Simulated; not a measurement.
# Sn8O23Ba8, PBE: a self-consistent calculation at fixed positions

Program: an electronic-structure code (development build), plane waves with its own PAW datasets. The cell is a crystal's, with a point defect. It was generated, and needn't be a real material.

## Input

Lengths are in Å, energies in eV and positions fractional. Keys for the starting density, mixing and convergence are left out.

```yaml
crystal:
  lattice:
    - [8.18685935, 0.0, 0.0]
    - [0.0, 8.18685935, 0.0]
    - [0.0, 0.0, 8.18685935]
  atoms:
    - { symbol: Sn, position: [0.0, 0.0, 0.0] }
    - { symbol: Sn, position: [0.0, 0.0, 0.5] }
    - { symbol: Sn, position: [0.0, 0.5, 0.0] }
    - { symbol: Sn, position: [0.0, 0.5, 0.5] }
    - { symbol: Sn, position: [0.5, 0.0, 0.0] }
    - { symbol: Sn, position: [0.5, 0.0, 0.5] }
    - { symbol: Sn, position: [0.5, 0.5, 0.014978294], spin: 0.5 }
    - { symbol: Sn, position: [0.5, 0.5, 0.485021706], spin: 0.5 }
    - { symbol: O, position: [0.25, 0.0, 0.0] }
    - { symbol: O, position: [0.25, 0.0, 0.5] }
    - { symbol: O, position: [0.25, 0.5, 0.0] }
    - { symbol: O, position: [0.25, 0.5, 0.5] }
    - { symbol: O, position: [0.75, 0.0, 0.0] }
    - { symbol: O, position: [0.75, 0.0, 0.5] }
    - { symbol: O, position: [0.75, 0.5, 0.0] }
    - { symbol: O, position: [0.75, 0.5, 0.5] }
    - { symbol: O, position: [0.0, 0.25, 0.0] }
    - { symbol: O, position: [0.0, 0.25, 0.5] }
    - { symbol: O, position: [0.0, 0.75, 0.0] }
    - { symbol: O, position: [0.0, 0.75, 0.5] }
    - { symbol: O, position: [0.5, 0.25, 0.0] }
    - { symbol: O, position: [0.5, 0.25, 0.5] }
    - { symbol: O, position: [0.5, 0.75, 0.0] }
    - { symbol: O, position: [0.5, 0.75, 0.5] }
    - { symbol: O, position: [0.0, 0.0, 0.25] }
    - { symbol: O, position: [0.0, 0.0, 0.75] }
    - { symbol: O, position: [0.0, 0.5, 0.25] }
    - { symbol: O, position: [0.0, 0.5, 0.75] }
    - { symbol: O, position: [0.5, 0.0, 0.25] }
    - { symbol: O, position: [0.5, 0.0, 0.75] }
    - { symbol: O, position: [0.5, 0.5, 0.25] }
    - { symbol: Ba, position: [0.25, 0.25, 0.25] }
    - { symbol: Ba, position: [0.25, 0.25, 0.75] }
    - { symbol: Ba, position: [0.25, 0.75, 0.25] }
    - { symbol: Ba, position: [0.25, 0.75, 0.75] }
    - { symbol: Ba, position: [0.75, 0.25, 0.25] }
    - { symbol: Ba, position: [0.75, 0.25, 0.75] }
    - { symbol: Ba, position: [0.75, 0.75, 0.25] }
    - { symbol: Ba, position: [0.75, 0.75, 0.75] }
kpoints:
  mp_grid: { grid: [3, 3, 3], shift: [0.0, 0.0, 0.0] }
magnetization:
  spin_polarized: true
scf:
  occupations: { method: fermi_dirac, width: 0.0446 }
hamiltonian:
  pseudopotentials: { kind: paw }
  xc: pbe
basis:
  ecutwfc: 420
total_charge: 1
```

## Result

- Free energy: -108877.7461 eV per cell, -2791.7371 eV per atom (its zero depends on the PAW datasets)
- Energy extrapolated to zero smearing: -108877.7382 eV per cell
- Valence electrons: 329
- k-points at the start of the run: 6
- Spin: collinear

Electrons near each atom are the smooth valence density's integral over a sphere (radii in Å: Sn 1.40, O 0.95, Ba 1.40). The spheres may overlap, only waves up to 11 Å⁻¹ are summed, and the values aren't ionic charges. The spin moments are the program's own, from other spheres that don't overlap.

| Atom | Electrons | Spin moment, μB |
|---|---|---|
| Sn 1 | 12.82 | 0.00 |
| Sn 2 | 12.82 | 0.00 |
| Sn 3 | 12.82 | 0.01 |
| Sn 4 | 12.82 | 0.01 |
| Sn 5 | 12.82 | 0.01 |
| Sn 6 | 12.82 | 0.01 |
| Sn 7 | 12.84 | 0.02 |
| Sn 8 | 12.84 | 0.02 |
| O 9 | 5.74 | 0.01 |
| O 10 | 5.74 | 0.01 |
| O 11 | 5.73 | 0.03 |
| O 12 | 5.73 | 0.03 |
| O 13 | 5.74 | 0.01 |
| O 14 | 5.74 | 0.01 |
| O 15 | 5.73 | 0.03 |
| O 16 | 5.73 | 0.03 |
| O 17 | 5.74 | 0.01 |
| O 18 | 5.74 | 0.01 |
| O 19 | 5.74 | 0.01 |
| O 20 | 5.74 | 0.01 |
| O 21 | 5.73 | 0.03 |
| O 22 | 5.73 | 0.03 |
| O 23 | 5.73 | 0.03 |
| O 24 | 5.73 | 0.03 |
| O 25 | 5.74 | 0.00 |
| O 26 | 5.73 | 0.01 |
| O 27 | 5.73 | 0.01 |
| O 28 | 5.74 | 0.00 |
| O 29 | 5.73 | 0.01 |
| O 30 | 5.74 | 0.00 |
| O 31 | 5.85 | 0.00 |
| Ba 32 | 7.41 | 0.00 |
| Ba 33 | 7.40 | 0.01 |
| Ba 34 | 7.41 | 0.00 |
| Ba 35 | 7.40 | 0.01 |
| Ba 36 | 7.41 | 0.00 |
| Ba 37 | 7.40 | 0.01 |
| Ba 38 | 7.41 | 0.00 |
| Ba 39 | 7.40 | 0.01 |

Long-wave Fourier components of the smooth valence density, as its integral over the cell times exp(-iG·r), in electrons:

| h k l | d, Å | Re | Im |
|---|---|---|---|
| 0 0 1 | 8.187 | 0.00 | -8.25 |
| 0 1 0 | 8.187 | 5.97 | 0.00 |
| 1 0 0 | 8.187 | 5.97 | 0.00 |
| 0 1 1 | 5.789 | 0.00 | 7.83 |
| 0 1 -1 | 5.789 | 0.00 | -7.83 |
| 1 0 1 | 5.789 | 0.00 | 7.83 |
| 1 0 -1 | 5.789 | 0.00 | -7.83 |
| 1 1 0 | 5.789 | -5.72 | 0.00 |
| 1 -1 0 | 5.789 | -5.72 | 0.00 |
| 1 1 1 | 4.727 | 0.00 | -7.48 |
| 1 1 -1 | 4.727 | 0.00 | 7.48 |
| 1 -1 1 | 4.727 | 0.00 | -7.48 |
| 1 -1 -1 | 4.727 | 0.00 | 7.48 |
| 0 0 2 | 4.093 | 83.2 | 0.00 |

This state isn't known to be the ground state.
